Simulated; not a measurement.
# BPSH2, a composed functional: a self-consistent calculation at fixed positions

Program: an electronic-structure code (development build), plane waves with its own PAW datasets. The system is an isolated atom, molecule or cluster in a periodic box.

## Input

Lengths are in Å, energies in eV and positions fractional. Keys for the starting density, mixing and convergence are left out.

```yaml
crystal:
  lattice:
    - [8.713805, 0.0, 0.0]
    - [0.0, 10.932703, 0.0]
    - [0.0, 0.0, 10.184858]
  atoms:
    - { symbol: B, position: [0.49774666, 0.585766618, 0.548047149] }
    - { symbol: P, position: [0.468570872, 0.416496134, 0.524141549] }
    - { symbol: S, position: [0.521702417, 0.342765963, 0.367934267] }
    - { symbol: H, position: [0.430048439, 0.657234037, 0.474487591] }
    - { symbol: H, position: [0.569951561, 0.626580365, 0.632065733] }
kpoints:
  mp_grid: { grid: [1, 1, 1], shift: [0.0, 0.0, 0.0] }
magnetization:
  spin_polarized: false
scf:
  occupations: { method: fixed }
  lower_state_search: "off"
hamiltonian:
  pseudopotentials: { kind: paw }
  xc:
    exchange: { pbe: { weight: 1.0, kappa: 0.57, mu: 0.1449 } }
    correlation: pbesol
basis:
  ecutwfc: 420
```

## Result

- Free energy: -1812.8271 eV per cell, -362.5654 eV per atom (its zero depends on the PAW datasets)
- Valence electrons: 16
- k-points at the start of the run: 1
- Spin: not polarised

Electrons near each atom are the smooth valence density's integral over a sphere (radii in Å: B 1.15, P 1.39, S 1.32, H 0.66). The spheres may overlap, only waves up to 11 Å⁻¹ are summed, and the values aren't ionic charges.

| Atom | Electrons |
|---|---|
| B 1 | 3.15 |
| P 2 | 5.03 |
| S 3 | 5.49 |
| H 4 | 0.73 |
| H 5 | 0.80 |

Long-wave Fourier components of the smooth valence density, as its integral over the cell times exp(-iG·r), in electrons:

| h k l | d, Å | Re | Im |
|---|---|---|---|
| 0 1 0 | 10.933 | -10.7 | -4.13 |
| 0 0 1 | 10.185 | -12.5 | -2.10 |
| 1 0 0 | 8.714 | -14.1 | -0.18 |
| 0 1 1 | 7.452 | 4.88 | 3.14 |
| 0 1 -1 | 7.452 | 12.2 | 2.02 |
| 1 1 0 | 6.814 | 9.62 | 3.89 |
| 1 -1 0 | 6.814 | 9.21 | -3.40 |
| 1 0 1 | 6.621 | 11.4 | 2.40 |
| 1 0 -1 | 6.621 | 10.7 | -1.41 |
| 1 1 1 | 5.663 | -4.56 | -3.95 |
| 1 1 -1 | 5.663 | -10.8 | -1.43 |
| 1 -1 1 | 5.663 | -10.9 | 2.06 |
| 1 -1 -1 | 5.663 | -3.98 | 1.62 |
| 0 2 0 | 5.466 | 0.67 | 3.69 |

This state isn't known to be the ground state.
